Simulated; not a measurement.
# Ba2OsO6W, B3LYP: a self-consistent calculation at fixed positions

Program: an electronic-structure code (development build), plane waves with its own PAW datasets. The cell is a known structure type with other elements put in, then strained and with its atoms displaced. It was generated, and needn't be a real material.

## Input

Lengths are in Å, energies in eV and positions fractional. Keys for the starting density, mixing and convergence are left out.

```yaml
crystal:
  lattice:
    - [-0.037558, 4.044659, 4.081302]
    - [3.974103, 0.054215, 3.989529]
    - [3.988337, 3.96712, 0.039981]
  atoms:
    - { symbol: Ba, position: [0.262496, 0.239239, 0.245073] }
    - { symbol: Ba, position: [0.745171, 0.740648, 0.762505] }
    - { symbol: Os, position: [0.003114, 0.996898, 0.992234] }
    - { symbol: O, position: [0.746588, 0.262401, 0.283999] }
    - { symbol: O, position: [0.261516, 0.740647, 0.251269] }
    - { symbol: O, position: [0.276637, 0.7242, 0.724686] }
    - { symbol: O, position: [0.748274, 0.260047, 0.733296] }
    - { symbol: O, position: [0.266191, 0.252989, 0.730567] }
    - { symbol: O, position: [0.739663, 0.741663, 0.258806] }
    - { symbol: W, position: [0.521091, 0.490497, 0.491239] }
kpoints:
  mp_grid: { grid: [2, 2, 2], shift: [0, 0, 0] }
magnetization:
  spin_polarized: false
scf:
  occupations: { method: fermi_dirac, width: 0.011 }
hamiltonian:
  pseudopotentials: { kind: paw }
  xc: b3lyp
basis:
  ecutwfc: 420
```

## Result

The hybrid ran on the mesh above. Its free energy and density were then corrected to a 4×4×4 mesh, by adding the change that a BLYP run showed between the two meshes.

- Free energy: -37148.4366 eV per cell, -3714.8437 eV per atom (its zero depends on the PAW datasets)
- Valence electrons: 86
- k-points at the start of the run: 8
- Spin: not polarised

Electrons near each atom are the smooth valence density's integral over a sphere (radii in Å: Ba 1.40, Os 1.40, O 0.95, W 1.40). The spheres may overlap, only waves up to 11 Å⁻¹ are summed, and the values aren't ionic charges.

| Atom | Electrons |
|---|---|
| Ba 1 | 7.44 |
| Ba 2 | 7.44 |
| Os 3 | 15.02 |
| O 4 | 5.94 |
| O 5 | 5.82 |
| O 6 | 5.85 |
| O 7 | 5.89 |
| O 8 | 5.81 |
| O 9 | 5.86 |
| W 10 | 14.03 |

Long-wave Fourier components of the smooth valence density, as its integral over the cell times exp(-iG·r), in electrons:

| h k l | d, Å | Re | Im |
|---|---|---|---|
| 1 0 0 | 4.696 | -0.76 | 1.12 |
| 1 1 1 | 4.638 | -0.86 | 0.88 |
| 0 0 1 | 4.576 | -0.69 | 0.06 |
| 0 1 0 | 4.554 | -0.06 | -0.37 |
| 1 1 0 | 4.013 | 20.5 | -1.73 |
| 0 1 1 | 4.000 | 20.9 | 2.26 |
| 1 0 1 | 3.977 | 20.3 | -0.92 |
| 2 1 1 | 2.873 | 12.8 | -1.95 |
| 1 0 -1 | 2.851 | 13.1 | -1.71 |
| 1 -1 0 | 2.828 | 12.7 | -1.22 |
| 1 2 1 | 2.815 | 12.9 | 1.16 |
| 1 1 2 | 2.812 | 13.1 | 1.72 |
| 0 1 -1 | 2.780 | 12.2 | 1.47 |
| 2 1 0 | 2.450 | 3.11 | 1.08 |

This state isn't known to be the ground state.
